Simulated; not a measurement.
# Cs2Y2Cd2Se6, a composed functional: a self-consistent calculation at fixed positions

Program: an electronic-structure code (development build), plane waves with its own PAW datasets. The cell is a slab in vacuum. It was generated, and needn't be a real material.

## Input

Lengths are in Å, energies in eV and positions fractional. Keys for the starting density, mixing and convergence are left out.

```yaml
crystal:
  lattice:
    - [8.511714, 0.0, 0.0]
    - [1.122633, -4.154138, 0.0]
    - [0.0, 0.0, 25.73082933]
  atoms:
    - { symbol: Cs, position: [0.51907, 0.686534, 0.33059521] }
    - { symbol: Cs, position: [0.465335, 0.10955, 0.54056759] }
    - { symbol: "Y", position: [0.053366, 0.906217, 0.43581639] }
    - { symbol: "Y", position: [0.03087, 0.833014, 0.65083736] }
    - { symbol: Cd, position: [0.075912, 0.454137, 0.33034303] }
    - { symbol: Cd, position: [0.911483, 0.426561, 0.53859843] }
    - { symbol: Se, position: [0.245609, 0.299125, 0.41572603] }
    - { symbol: Se, position: [0.74989, 0.46745, 0.62508515] }
    - { symbol: Se, position: [0.74981, 0.616741, 0.4547711] }
    - { symbol: Se, position: [0.254173, 0.220507, 0.66965698] }
    - { symbol: Se, position: [0.902163, 0.062177, 0.331554] }
    - { symbol: Se, position: [0.127642, 0.914969, 0.54981078] }
kpoints:
  mp_grid: { grid: [3, 4, 1], shift: [0.5, 0.5, 0.0] }
magnetization:
  spin_polarized: false
scf:
  occupations: { method: gaussian, width: 0.0271 }
  lower_state_search: "off"
hamiltonian:
  pseudopotentials: { kind: paw }
  xc:
    exchange: { pbe: { weight: 1.0, kappa: 0.936, mu: 0.1464 } }
    correlation: lyp
efield:
  axis: 3
  dipole_correction: true
basis:
  ecutwfc: 420
```

## Result

- Free energy: -67779.4468 eV per cell, -5648.2872 eV per atom (its zero depends on the PAW datasets)
- Energy extrapolated to zero smearing: -67779.4459 eV per cell
- Valence electrons: 176
- k-points at the start of the run: 6
- Spin: not polarised

Electrons near each atom are the smooth valence density's integral over a sphere (radii in Å: Cs 1.40, Y 1.40, Cd 1.40, Se 1.40). The spheres may overlap, only waves up to 11 Å⁻¹ are summed, and the values aren't ionic charges.

| Atom | Electrons |
|---|---|
| Cs 1 | 6.66 |
| Cs 2 | 6.70 |
| Y 3 | 8.80 |
| Y 4 | 8.70 |
| Cd 5 | 18.81 |
| Cd 6 | 18.86 |
| Se 7 | 15.15 |
| Se 8 | 14.92 |
| Se 9 | 14.95 |
| Se 10 | 14.93 |
| Se 11 | 15.03 |
| Se 12 | 15.13 |

Long-wave Fourier components of the smooth valence density, as its integral over the cell times exp(-iG·r), in electrons:

| h k l | d, Å | Re | Im |
|---|---|---|---|
| 0 0 1 | 25.731 | -129 | -9.75 |
| 0 0 2 | 12.865 | 30.7 | 5.39 |
| 0 0 3 | 8.577 | 35.1 | 9.01 |
| 1 0 0 | 8.217 | 59.1 | -6.51 |
| 1 0 1 | 7.827 | -40.8 | -9.74 |
| 1 0 -1 | 7.827 | -44.4 | 11.2 |
| 1 0 2 | 6.925 | 12.6 | 16.7 |
| 1 0 -2 | 6.925 | 4.08 | 3.13 |
| 0 0 4 | 6.433 | -29.2 | -16.6 |
| 1 0 3 | 5.933 | -0.22 | -4.09 |
| 1 0 -3 | 5.933 | 26.8 | -23.0 |
| 0 0 5 | 5.146 | -13.4 | 8.99 |
| 1 0 4 | 5.065 | 5.16 | -15.5 |
| 1 0 -4 | 5.065 | -20.4 | 29.9 |

This state isn't known to be the ground state.
